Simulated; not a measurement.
# Si2O6Na4, r2SCAN: a self-consistent calculation at fixed positions

Program: an electronic-structure code (development build), plane waves with its own PAW datasets. The cell is a slab in vacuum. It was generated, and needn't be a real material.

## Input

Lengths are in Å, energies in eV and positions fractional. Keys for the starting density, mixing and convergence are left out.

```yaml
crystal:
  lattice:
    - [5.924347, 0.0, 0.0]
    - [-2.956679, -5.176428, 0.0]
    - [0.0, 0.0, 19.28415262]
  atoms:
    - { symbol: Si, position: [0.988515, 0.149929, 0.41560429] }
    - { symbol: Si, position: [0.969031, 0.826545, 0.540538] }
    - { symbol: O, position: [0.242928, 0.419559, 0.43348172] }
    - { symbol: O, position: [0.740361, 0.581787, 0.54876839] }
    - { symbol: O, position: [0.737311, 0.155839, 0.43004977] }
    - { symbol: O, position: [0.279842, 0.85979, 0.55764078] }
    - { symbol: Na, position: [0.334142, 0.521901, 0.55085086] }
    - { symbol: Na, position: [0.659757, 0.496462, 0.43474362] }
    - { symbol: Na, position: [0.686304, 0.178717, 0.55634913] }
    - { symbol: Na, position: [0.325701, 0.806361, 0.43605314] }
    - { symbol: O, position: [0.999369, 0.076302, 0.58439571] }
    - { symbol: O, position: [0.988186, 0.907056, 0.46005808] }
kpoints:
  mp_grid: { grid: [4, 4, 1], shift: [0.0, 0.0, 0.0] }
magnetization:
  spin_polarized: false
scf:
  occupations: { method: fermi_dirac }
hamiltonian:
  pseudopotentials: { kind: paw }
  xc: r2scan
basis:
  ecutwfc: 500
```

## Result

- Free energy: -10651.6829 eV per cell, -887.6402 eV per atom (its zero depends on the PAW datasets)
- Energy extrapolated to zero smearing: -10651.5993 eV per cell
- Valence electrons: 80
- k-points at the start of the run: 10
- Spin: not polarised

Electrons near each atom are the smooth valence density's integral over a sphere (radii in Å: Si 1.40, O 0.95, Na 1.40). The spheres may overlap, only waves up to 11 Å⁻¹ are summed, and the values aren't ionic charges.

| Atom | Electrons |
|---|---|
| Si 1 | 6.42 |
| Si 2 | 7.89 |
| O 3 | 5.82 |
| O 4 | 6.02 |
| O 5 | 5.86 |
| O 6 | 5.70 |
| Na 7 | 8.44 |
| Na 8 | 8.47 |
| Na 9 | 8.44 |
| Na 10 | 8.49 |
| O 11 | 5.73 |
| O 12 | 6.00 |

Long-wave Fourier components of the smooth valence density, as its integral over the cell times exp(-iG·r), in electrons:

| h k l | d, Å | Re | Im |
|---|---|---|---|
| 0 0 1 | 19.284 | -73.3 | -1.40 |
| 0 0 2 | 9.642 | 55.1 | 2.09 |
| 0 0 3 | 6.428 | -29.9 | -1.75 |
| 0 1 0 | 5.176 | -0.42 | 1.51 |
| 1 0 0 | 5.144 | -0.59 | 1.16 |
| 1 -1 0 | 5.140 | -0.32 | 2.31 |
| 0 1 1 | 4.999 | 0.83 | 0.24 |
| 0 1 -1 | 4.999 | 0.84 | -4.33 |
| 1 0 1 | 4.971 | 0.93 | 0.28 |
| 1 0 -1 | 4.971 | 0.94 | -2.39 |
| 1 -1 1 | 4.966 | 0.80 | -0.56 |
| 1 -1 -1 | 4.966 | 0.00 | -2.59 |
| 0 0 4 | 4.821 | 3.68 | 0.51 |
| 0 1 2 | 4.561 | -2.04 | -0.31 |

This state isn't known to be the ground state.
